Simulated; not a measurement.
# F6BaPb, a composed functional: a self-consistent calculation at fixed positions

Program: an electronic-structure code (development build), plane waves with its own PAW datasets. The cell is a slab in vacuum. It was generated, and needn't be a real material.

## Input

Lengths are in Å, energies in eV and positions fractional. Keys for the starting density, mixing and convergence are left out.

```yaml
crystal:
  lattice:
    - [7.534459, 0.0, 0.0]
    - [0.09952, -4.971813, 0.0]
    - [0.0, 0.0, 16.079813]
  atoms:
    - { symbol: F, position: [0.952957, 0.200249, 0.083359] }
    - { symbol: F, position: [0.355845, 0.198522, 0.099157] }
    - { symbol: F, position: [0.162702, 0.778689, 0.171215] }
    - { symbol: F, position: [0.38051, 0.667475, 0.02817] }
    - { symbol: F, position: [0.641272, 0.032154, 0.147144] }
    - { symbol: F, position: [0.930165, 0.750864, 0.040809] }
    - { symbol: Ba, position: [0.647374, 0.400533, 0.062591] }
    - { symbol: Pb, position: [0.190044, 0.974356, 0.047861] }
kpoints:
  mp_grid: { grid: [3, 4, 1], shift: [0.0, 0.0, 0.0] }
magnetization:
  spin_polarized: false
scf:
  occupations: { method: fermi_dirac }
  lower_state_search: "off"
hamiltonian:
  pseudopotentials: { kind: paw }
  xc: { exchange: r2scan, correlation: pbe }
basis:
  ecutwfc: 500
```

## Result

- Free energy: -22741.5220 eV per cell, -2842.6902 eV per atom (its zero depends on the PAW datasets)
- Energy extrapolated to zero smearing: -22741.4740 eV per cell
- Valence electrons: 66
- k-points at the start of the run: 7
- Spin: not polarised

Electrons near each atom are the smooth valence density's integral over a sphere (radii in Å: F 0.96, Ba 1.40, Pb 1.40). The spheres may overlap, only waves up to 11 Å⁻¹ are summed, and the values aren't ionic charges.

| Atom | Electrons |
|---|---|
| F 1 | 6.69 |
| F 2 | 6.79 |
| F 3 | 6.63 |
| F 4 | 6.74 |
| F 5 | 6.68 |
| F 6 | 6.65 |
| Ba 7 | 7.41 |
| Pb 8 | 12.09 |

Long-wave Fourier components of the smooth valence density, as the integral over the cell of the density times exp(-iG·r), in electrons:

| h k l | d, Å | Re | Im |
|---|---|---|---|
| 0 0 1 | 16.080 | 54.3 | -30.3 |
| 0 0 2 | 8.040 | 28.0 | -43.5 |
| 1 0 0 | 7.533 | 2.60 | -10.5 |
| 1 0 1 | 6.822 | -1.61 | -9.43 |
| 1 0 -1 | 6.822 | 6.42 | -7.91 |
| 1 0 2 | 5.497 | -2.81 | -6.38 |
| 1 0 -2 | 5.497 | 7.37 | -4.04 |
| 0 0 3 | 5.360 | 5.01 | -37.4 |
| 0 1 0 | 4.972 | 13.7 | 3.13 |
| 0 1 1 | 4.750 | 9.34 | -6.79 |
| 0 1 -1 | 4.750 | 9.96 | 11.1 |
| 1 0 3 | 4.367 | -1.19 | -5.29 |
| 1 0 -3 | 4.367 | 6.51 | -1.48 |
| 0 1 2 | 4.229 | -2.44 | -9.95 |

This state isn't known to be the ground state.
